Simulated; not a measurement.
# Pb4Sb4O8Cl4Br8Be4, r2SCAN: a self-consistent calculation at fixed positions

Program: an electronic-structure code (development build), plane waves with its own PAW datasets. The cell is a stack of two films. It was generated, and needn't be a real material.

## Input

Lengths are in Å, energies in eV and positions fractional. Keys for the starting density, mixing and convergence are left out.

```yaml
crystal:
  lattice:
    - [5.133029, 0.083398, -0.20997]
    - [-0.084375, -5.760166, 0.035904]
    - [-0.877109, -0.148246, 23.258115]
  atoms:
    - { symbol: Pb, position: [0.427771, 0.065839, 0.158651] }
    - { symbol: Pb, position: [0.420245, 0.560955, 0.423253] }
    - { symbol: Pb, position: [0.918346, 0.0583, 0.035648] }
    - { symbol: Pb, position: [0.926122, 0.559218, 0.300422] }
    - { symbol: Sb, position: [0.421993, 0.563739, 0.054772] }
    - { symbol: Sb, position: [0.425759, 0.063498, 0.319255] }
    - { symbol: Sb, position: [0.914613, 0.558699, 0.13824] }
    - { symbol: Sb, position: [0.92198, 0.060778, 0.403219] }
    - { symbol: O, position: [0.670382, 0.339589, 0.09607] }
    - { symbol: O, position: [0.674159, 0.847789, 0.360763] }
    - { symbol: O, position: [0.175648, 0.777839, 0.097005] }
    - { symbol: O, position: [0.167892, 0.278442, 0.362268] }
    - { symbol: O, position: [0.673919, 0.784475, 0.096794] }
    - { symbol: O, position: [0.67607, 0.271702, 0.360052] }
    - { symbol: O, position: [0.176705, 0.339766, 0.095273] }
    - { symbol: O, position: [0.174592, 0.840422, 0.359172] }
    - { symbol: Cl, position: [0.425704, 0.564619, 0.231036] }
    - { symbol: Cl, position: [0.422335, 0.058422, 0.494839] }
    - { symbol: Cl, position: [0.922719, 0.061719, 0.225773] }
    - { symbol: Cl, position: [0.924691, 0.557686, 0.491436] }
    - { symbol: Br, position: [0.340486, 0.19779, 0.699169] }
    - { symbol: Br, position: [0.840244, 0.696656, 0.926012] }
    - { symbol: Br, position: [0.910286, 0.191753, 0.592354] }
    - { symbol: Br, position: [0.410912, 0.689367, 0.822945] }
    - { symbol: Br, position: [0.344851, 0.699958, 0.593196] }
    - { symbol: Br, position: [0.838809, 0.200264, 0.822481] }
    - { symbol: Br, position: [0.913384, 0.702615, 0.697647] }
    - { symbol: Br, position: [0.399738, 0.194973, 0.925481] }
    - { symbol: Be, position: [0.12603, 0.439825, 0.646789] }
    - { symbol: Be, position: [0.624505, 0.941561, 0.872415] }
    - { symbol: Be, position: [0.129276, 0.944863, 0.645353] }
    - { symbol: Be, position: [0.624401, 0.450861, 0.87528] }
kpoints:
  mp_grid: { grid: [4, 3, 1], shift: [0.0, 0.5, 0.0] }
magnetization:
  spin_polarized: false
scf:
  occupations: { method: fermi_dirac }
  lower_state_search: "off"
hamiltonian:
  pseudopotentials: { kind: paw }
  xc: r2scan
basis:
  ecutwfc: 500
```

## Result

- Free energy: -105294.9289 eV per cell, -3290.4665 eV per atom (its zero depends on the PAW datasets)
- Energy extrapolated to zero smearing: -105294.8313 eV per cell
- Valence electrons: 256
- k-points at the start of the run: 7
- Spin: not polarised

Electrons near each atom are the smooth valence density's integral over a sphere (radii in Å: Pb 1.40, Sb 1.40, O 0.95, Cl 1.28, Br 1.40, Be 1.31). The spheres may overlap, only waves up to 11 Å⁻¹ are summed, and the values aren't ionic charges.

| Atom | Electrons |
|---|---|
| Pb 1 | 11.81 |
| Pb 2 | 11.78 |
| Pb 3 | 11.82 |
| Pb 4 | 11.82 |
| Sb 5 | 13.43 |
| Sb 6 | 13.51 |
| Sb 7 | 13.39 |
| Sb 8 | 13.42 |
| O 9 | 5.82 |
| O 10 | 5.83 |
| O 11 | 5.75 |
| O 12 | 5.76 |
| O 13 | 5.81 |
| O 14 | 5.85 |
| O 15 | 5.74 |
| O 16 | 5.75 |
| Cl 17 | 6.22 |
| Cl 18 | 6.14 |
| Cl 19 | 6.22 |
| Cl 20 | 6.18 |
| Br 21 | 6.25 |
| Br 22 | 6.27 |
| Br 23 | 6.21 |
| Br 24 | 6.25 |
| Br 25 | 6.15 |
| Br 26 | 6.15 |
| Br 27 | 6.19 |
| Br 28 | 6.17 |
| Be 29 | 2.13 |
| Be 30 | 2.20 |
| Be 31 | 2.21 |
| Be 32 | 2.28 |

Long-wave Fourier components of the smooth valence density, as its integral over the cell times exp(-iG·r), in electrons:

| h k l | d, Å | Re | Im |
|---|---|---|---|
| 0 0 1 | 23.202 | 4.52 | -73.5 |
| 0 0 2 | 11.601 | 5.82 | 1.68 |
| 0 0 3 | 7.734 | 17.5 | -48.1 |
| 0 0 4 | 5.800 | -53.3 | -23.6 |
| 0 1 0 | 5.758 | 0.74 | -0.51 |
| 0 1 1 | 5.602 | -11.4 | 2.47 |
| 0 1 -1 | 5.574 | -9.28 | 5.78 |
| 0 1 2 | 5.180 | 2.39 | 18.2 |
| 0 1 -2 | 5.136 | -11.3 | -13.6 |
| 1 0 0 | 5.120 | -0.54 | 0.56 |
| 1 0 -1 | 5.084 | -5.61 | 6.77 |
| 1 0 1 | 4.919 | -3.17 | 8.42 |
| 1 0 -2 | 4.825 | 6.25 | 6.98 |
| 0 1 3 | 4.642 | 14.4 | 1.05 |

This state isn't known to be the ground state.
